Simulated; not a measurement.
# Cr4As4, PBEsol: a self-consistent calculation at fixed positions

Program: an electronic-structure code (development build), plane waves with its own PAW datasets. The cell is strained, with displaced atoms. It was generated, and needn't be a real material.

## Input

Lengths are in Å, energies in eV and positions fractional. Keys for the starting density, mixing and convergence are left out.

```yaml
crystal:
  lattice:
    - [6.228127, -0.024847, 0.024103]
    - [-0.022926, 5.838637, 0.036508]
    - [0.013504, 0.022168, 3.475534]
  atoms:
    - { symbol: Cr, position: [0.205562, 0.017917, 0.25294] }
    - { symbol: Cr, position: [0.809858, 0.985304, 0.720475] }
    - { symbol: Cr, position: [0.697488, 0.500569, 0.796386] }
    - { symbol: Cr, position: [0.330243, 0.503271, 0.258655] }
    - { symbol: As, position: [0.600746, 0.213571, 0.271594] }
    - { symbol: As, position: [0.414347, 0.793771, 0.733865] }
    - { symbol: As, position: [0.100343, 0.30306, 0.745628] }
    - { symbol: As, position: [0.922085, 0.681055, 0.260599] }
kpoints:
  mp_grid: { grid: [3, 3, 5], shift: [0.0, 0.0, 0.5] }
magnetization:
  spin_polarized: false
scf:
  occupations: { method: fermi_dirac }
  lower_state_search: "off"
hamiltonian:
  pseudopotentials: { kind: paw }
  xc: pbesol
basis:
  ecutwfc: 420
```

## Result

- Free energy: -32648.9470 eV per cell, -4081.1184 eV per atom (its zero depends on the PAW datasets)
- Energy extrapolated to zero smearing: -32648.7621 eV per cell
- Valence electrons: 116
- k-points at the start of the run: 23
- Spin: not polarised

Electrons near each atom are the smooth valence density's integral over a sphere (radii in Å: Cr 1.40, As 1.40). The spheres may overlap, only waves up to 11 Å⁻¹ are summed, and the values aren't ionic charges.

| Atom | Electrons |
|---|---|
| Cr 1 | 13.42 |
| Cr 2 | 13.37 |
| Cr 3 | 13.60 |
| Cr 4 | 13.58 |
| As 5 | 14.34 |
| As 6 | 14.29 |
| As 7 | 14.25 |
| As 8 | 14.24 |

Long-wave Fourier components of the smooth valence density, as the integral over the cell of the density times exp(-iG·r), in electrons:

| h k l | d, Å | Re | Im |
|---|---|---|---|
| 1 0 0 | 6.228 | -1.75 | -0.04 |
| 0 1 0 | 5.838 | -3.44 | -0.60 |
| 1 -1 0 | 4.276 | 4.70 | -1.11 |
| 1 1 0 | 4.242 | 2.69 | -1.38 |
| 0 0 1 | 3.475 | -3.32 | -0.55 |
| 2 0 0 | 3.114 | -11.0 | 1.69 |
| 1 0 1 | 3.045 | -12.9 | 2.29 |
| 1 0 -1 | 3.025 | 12.5 | 0.01 |
| 0 1 1 | 3.003 | -6.86 | 1.48 |
| 0 1 -1 | 2.970 | -1.85 | -1.75 |
| 0 2 0 | 2.919 | 4.89 | -1.45 |
| 2 -1 0 | 2.757 | 30.1 | -4.58 |
| 2 1 0 | 2.739 | -36.9 | 2.87 |
| 1 1 1 | 2.708 | 27.1 | -6.90 |

This state isn't known to be the ground state. Spin polarisation was switched off, and a magnetic state may lie much lower.
